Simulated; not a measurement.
# N4Ca8, a composed functional: a self-consistent calculation at fixed positions

Program: an electronic-structure code (development build), plane waves with its own PAW datasets. The cell is strained, with displaced atoms. It was generated, and needn't be a real material.

## Input

Lengths are in Å, energies in eV and positions fractional. Keys for the starting density, mixing and convergence are left out.

```yaml
crystal:
  lattice:
    - [5.363072, 3.050387, 0.001057]
    - [-3.590875, 6.127609, 0.034882]
    - [-1.805485, 1.049688, 5.992848]
  atoms:
    - { symbol: "N", position: [0.996653, 0.998654, 0.999422] }
    - { symbol: "N", position: [0.973172, 0.503154, 0.977455] }
    - { symbol: "N", position: [0.475819, 0.251909, 0.012041] }
    - { symbol: "N", position: [0.542673, 0.743558, 0.00355] }
    - { symbol: Ca, position: [0.125338, 0.306068, 0.766867] }
    - { symbol: Ca, position: [0.140605, 0.803427, 0.820604] }
    - { symbol: Ca, position: [0.666359, 0.031664, 0.765091] }
    - { symbol: Ca, position: [0.673252, 0.546814, 0.774103] }
    - { symbol: Ca, position: [0.361564, 0.403123, 0.206634] }
    - { symbol: Ca, position: [0.415836, 0.933712, 0.201704] }
    - { symbol: Ca, position: [0.8628, 0.173805, 0.257613] }
    - { symbol: Ca, position: [0.887208, 0.701244, 0.220362] }
kpoints:
  mp_grid: { grid: [3, 3, 3], shift: [0.5, 0.0, 0.5] }
magnetization:
  spin_polarized: false
scf:
  occupations: { method: gaussian, width: 0.1886 }
  lower_state_search: "off"
hamiltonian:
  pseudopotentials: { kind: paw }
  xc: { exchange: pbe, correlation: lda }
basis:
  ecutwfc: 420
```

## Result

- Free energy: -16274.3285 eV per cell, -1356.1940 eV per atom (its zero depends on the PAW datasets)
- Energy extrapolated to zero smearing: -16274.2990 eV per cell
- Valence electrons: 100
- k-points at the start of the run: 14
- Spin: not polarised

Electrons near each atom are the smooth valence density's integral over a sphere (radii in Å: N 1.02, Ca 1.40). The spheres may overlap, only waves up to 11 Å⁻¹ are summed, and the values aren't ionic charges.

| Atom | Electrons |
|---|---|
| N 1 | 4.81 |
| N 2 | 4.84 |
| N 3 | 4.83 |
| N 4 | 4.78 |
| Ca 5 | 8.59 |
| Ca 6 | 8.68 |
| Ca 7 | 8.65 |
| Ca 8 | 8.80 |
| Ca 9 | 8.77 |
| Ca 10 | 8.69 |
| Ca 11 | 8.49 |
| Ca 12 | 8.69 |

Long-wave Fourier components of the smooth valence density, as the integral over the cell of the density times exp(-iG·r), in electrons:

| h k l | d, Å | Re | Im |
|---|---|---|---|
| 0 1 0 | 6.790 | 2.00 | 0.12 |
| 1 0 0 | 6.081 | 2.45 | 4.98 |
| 0 0 1 | 5.984 | 31.7 | 0.10 |
| 0 1 1 | 5.331 | -1.30 | 1.56 |
| 1 0 -1 | 4.678 | 0.70 | -6.07 |
| 1 1 0 | 4.616 | -5.27 | 2.33 |
| 1 -1 0 | 4.448 | 1.79 | 0.74 |
| 1 -1 -1 | 4.273 | 1.78 | -3.62 |
| 0 1 -1 | 3.951 | 1.03 | 6.09 |
| 1 0 1 | 3.945 | -1.79 | 1.60 |
| 1 1 1 | 3.788 | 2.68 | 1.26 |
| 1 1 -1 | 3.536 | -5.95 | 0.24 |
| 0 2 1 | 3.413 | -0.40 | 8.71 |
| 0 2 0 | 3.395 | -0.95 | 3.60 |

This state isn't known to be the ground state.
